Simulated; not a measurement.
# S6B2Tl2, PBE: a self-consistent calculation at fixed positions

Program: an electronic-structure code (development build), plane waves with its own PAW datasets. The cell is a known structure type with other elements put in, then strained and with its atoms displaced. It was generated, and needn't be a real material.

## Input

Lengths are in Å, energies in eV and positions fractional. Keys for the starting density, mixing and convergence are left out.

```yaml
crystal:
  lattice:
    - [-2.732719, -0.124351, 6.043492]
    - [5.956337, 0.049635, 0.016062]
    - [1.660545, 5.75294, 2.93425]
  atoms:
    - { symbol: S, position: [0.077437, 0.093784, 0.870957] }
    - { symbol: S, position: [0.940224, 0.463243, 0.140438] }
    - { symbol: B, position: [0.721609, 0.795451, 0.049985] }
    - { symbol: B, position: [0.776543, 0.359192, 0.944557] }
    - { symbol: S, position: [0.510431, 0.951609, 0.10616] }
    - { symbol: S, position: [0.622232, 0.562265, 0.892185] }
    - { symbol: S, position: [0.693602, 0.586575, 0.334618] }
    - { symbol: S, position: [0.028715, 0.412036, 0.66754] }
    - { symbol: Tl, position: [0.112117, 0.085704, 0.357685] }
    - { symbol: Tl, position: [0.461613, 0.940941, 0.652573] }
kpoints:
  mp_grid: { grid: [4, 4, 3], shift: [0.5, 0.0, 0.0] }
magnetization:
  spin_polarized: false
scf:
  occupations: { method: cold, width: 0.1955 }
  lower_state_search: "off"
hamiltonian:
  pseudopotentials: { kind: paw }
  xc: pbe
basis:
  ecutwfc: 420
```

## Result

- Free energy: -28615.6388 eV per cell, -2861.5639 eV per atom (its zero depends on the PAW datasets)
- Energy extrapolated to zero smearing: -28615.6388 eV per cell
- Valence electrons: 68
- k-points at the start of the run: 24
- Spin: not polarised

Electrons near each atom are the smooth valence density's integral over a sphere (radii in Å: S 1.32, B 1.15, Tl 1.40). The spheres may overlap, only waves up to 11 Å⁻¹ are summed, and the values aren't ionic charges.

| Atom | Electrons |
|---|---|
| S 1 | 5.32 |
| S 2 | 5.31 |
| B 3 | 3.11 |
| B 4 | 3.05 |
| S 5 | 5.41 |
| S 6 | 5.52 |
| S 7 | 5.37 |
| S 8 | 5.35 |
| Tl 9 | 11.15 |
| Tl 10 | 11.15 |

Long-wave Fourier components of the smooth valence density, as its integral over the cell times exp(-iG·r), in electrons:

| h k l | d, Å | Re | Im |
|---|---|---|---|
| 0 0 1 | 5.787 | 0.78 | 0.33 |
| 1 0 0 | 5.435 | 1.08 | 1.88 |
| 1 0 1 | 5.289 | 0.81 | 1.99 |
| 1 -1 0 | 5.249 | 0.18 | -0.48 |
| 0 1 1 | 4.922 | -8.78 | 2.58 |
| 0 1 0 | 4.916 | 9.15 | -1.54 |
| 1 -1 -1 | 3.948 | 4.28 | 9.92 |
| 1 -1 1 | 3.830 | -4.69 | -9.69 |
| 1 1 1 | 3.408 | -0.03 | -0.12 |
| 1 0 -1 | 3.303 | -1.99 | 13.9 |
| 1 0 2 | 3.205 | -0.82 | 13.0 |
| 2 -1 0 | 3.180 | 12.3 | -1.02 |
| 0 1 2 | 3.148 | 4.56 | -0.55 |
| 0 1 -1 | 3.143 | -4.56 | 0.47 |

This state isn't known to be the ground state.
